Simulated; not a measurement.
# Ti2MgO, a composed functional: a self-consistent calculation at fixed positions

Program: an electronic-structure code (development build), plane waves with its own PAW datasets. The system is an isolated atom, molecule or cluster in a periodic box.

## Input

Lengths are in Å, energies in eV and positions fractional. Keys for the starting density, mixing and convergence are left out.

```yaml
crystal:
  lattice:
    - [12.394585, 0.0, 0.0]
    - [0.0, 11.516991, 0.0]
    - [0.0, 0.0, 11.920848]
  atoms:
    - { symbol: Ti, position: [0.37805285, 0.593139551, 0.546034429] }
    - { symbol: Mg, position: [0.62194715, 0.406860449, 0.606923266] }
    - { symbol: Ti, position: [0.471741435, 0.421178773, 0.393076734] }
    - { symbol: O, position: [0.495342965, 0.487350251, 0.540530787] }
kpoints:
  mp_grid: { grid: [1, 1, 1], shift: [0.0, 0.0, 0.0] }
magnetization:
  spin_polarized: false
scf:
  occupations: { method: cold, width: 0.1104 }
  lower_state_search: "off"
hamiltonian:
  pseudopotentials: { kind: paw }
  xc: { exchange: { slater: 0.44, rpbe: 0.56 }, correlation: lda }
basis:
  ecutwfc: 420
```

## Result

- Free energy: -7469.6072 eV per cell, -1867.4018 eV per atom (its zero depends on the PAW datasets)
- Energy extrapolated to zero smearing: -7469.5890 eV per cell
- Valence electrons: 40
- k-points at the start of the run: 1
- Spin: not polarised

Electrons near each atom are the smooth valence density's integral over a sphere (radii in Å: Ti 1.40, Mg 1.40, O 0.95). The spheres may overlap, only waves up to 11 Å⁻¹ are summed, and the values aren't ionic charges.

| Atom | Electrons |
|---|---|
| Ti 1 | 10.80 |
| Mg 2 | 8.93 |
| Ti 3 | 10.74 |
| O 4 | 5.72 |

Long-wave Fourier components of the smooth valence density, as its integral over the cell times exp(-iG·r), in electrons:

| h k l | d, Å | Re | Im |
|---|---|---|---|
| 1 0 0 | 12.395 | -32.5 | -3.34 |
| 0 0 1 | 11.921 | -33.3 | 3.65 |
| 0 1 0 | 11.517 | -33.5 | -4.99 |
| 1 0 1 | 8.592 | 24.0 | 2.62 |
| 1 0 -1 | 8.592 | 30.2 | 5.07 |
| 1 1 0 | 8.437 | 34.4 | 7.71 |
| 1 -1 0 | 8.437 | 20.7 | -1.98 |
| 0 1 1 | 8.283 | 26.7 | 0.06 |
| 0 1 -1 | 8.283 | 29.5 | 5.80 |
| 1 1 1 | 6.887 | -24.6 | -1.60 |
| 1 1 -1 | 6.887 | -33.3 | -11.1 |
| 1 -1 1 | 6.887 | -16.5 | -3.00 |
| 1 -1 -1 | 6.887 | -18.1 | 2.76 |
| 2 0 0 | 6.197 | 16.0 | 5.36 |

This state isn't known to be the ground state.
